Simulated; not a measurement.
# IrCs2Cl6, PBEsol +U: a self-consistent calculation at fixed positions

Program: an electronic-structure code (development build), plane waves with its own PAW datasets. The cell is a known structure type with other elements put in, at an estimated volume. It was generated, and needn't be a real material.

## Input

Lengths are in Å, energies in eV and positions fractional. Keys for the starting density, mixing and convergence are left out.

```yaml
crystal:
  lattice:
    - [0.0, 5.3157784, 5.3157784]
    - [5.3157784, 0.0, 5.3157784]
    - [5.3157784, 5.3157784, 0.0]
  atoms:
    - { symbol: Ir, position: [0.0, 0.0, 0.0], spin: 5.0 }
    - { symbol: Cs, position: [0.25, 0.25, 0.25] }
    - { symbol: Cs, position: [0.75, 0.75, 0.75] }
    - { symbol: Cl, position: [0.783046186, 0.216953814, 0.216953814] }
    - { symbol: Cl, position: [0.216953814, 0.783046186, 0.783046186] }
    - { symbol: Cl, position: [0.216953814, 0.783046186, 0.216953814] }
    - { symbol: Cl, position: [0.783046186, 0.216953814, 0.783046186] }
    - { symbol: Cl, position: [0.216953814, 0.216953814, 0.783046186] }
    - { symbol: Cl, position: [0.783046186, 0.783046186, 0.216953814] }
kpoints:
  mp_grid: { grid: [3, 3, 3], shift: [0.0, 0.0, 0.0] }
magnetization:
  spin_polarized: true
scf:
  occupations: { method: fermi_dirac }
hamiltonian:
  pseudopotentials: { kind: paw }
  xc: pbesol
  hubbard:
    projectors: all-electron-ortho-atomic
    sites: [{ species: Ir, l: d, u_eff: 1.13 }]
basis:
  ecutwfc: 420
```

## Result

- Free energy: -29345.7907 eV per cell, -3260.6434 eV per atom (its zero depends on the PAW datasets)
- Energy extrapolated to zero smearing: -29345.6928 eV per cell
- Valence electrons: 77
- k-points at the start of the run: 4
- Spin: collinear
- Total spin moment of the cell: about 0.9 μB

Electrons near each atom are the smooth valence density's integral over a sphere (radii in Å: Ir 1.40, Cs 1.40, Cl 1.28). The spheres may overlap, only waves up to 11 Å⁻¹ are summed, and the values aren't ionic charges. The spin moments are the program's own, from other spheres that don't overlap.

| Atom | Electrons | Spin moment, μB |
|---|---|---|
| Ir 1 | 16.19 | 0.43 |
| Cs 2 | 6.67 | 0.00 |
| Cs 3 | 6.67 | 0.00 |
| Cl 4 | 6.24 | 0.04 |
| Cl 5 | 6.24 | 0.04 |
| Cl 6 | 6.24 | 0.04 |
| Cl 7 | 6.24 | 0.04 |
| Cl 8 | 6.24 | 0.04 |
| Cl 9 | 6.24 | 0.04 |

Eigenvalues of the Hubbard occupation matrices (spin up; spin down):

- Ir 1 5d: 0.53 0.53 0.98 0.98 0.98; 0.51 0.51 0.82 0.82 0.82

Long-wave Fourier components of the smooth valence density, as its integral over the cell times exp(-iG·r), in electrons:

| h k l | d, Å | Re | Im |
|---|---|---|---|
| 0 0 1 | 6.138 | 22.0 | 0.00 |
| 0 1 0 | 6.138 | 22.0 | 0.00 |
| 1 0 0 | 6.138 | 22.0 | 0.00 |
| 1 1 1 | 6.138 | 22.0 | 0.00 |
| 0 1 1 | 5.316 | 14.1 | 0.00 |
| 1 0 1 | 5.316 | 14.1 | 0.00 |
| 1 1 0 | 5.316 | 14.1 | 0.00 |
| 0 1 -1 | 3.759 | 12.8 | 0.00 |
| 1 0 -1 | 3.759 | 12.8 | 0.00 |
| 1 1 2 | 3.759 | 12.8 | 0.00 |
| 1 2 1 | 3.759 | 12.8 | 0.00 |
| 1 -1 0 | 3.759 | 12.8 | 0.00 |
| 2 1 1 | 3.759 | 12.8 | 0.00 |
| 0 1 2 | 3.205 | 9.05 | 0.00 |

This state isn't known to be the ground state.
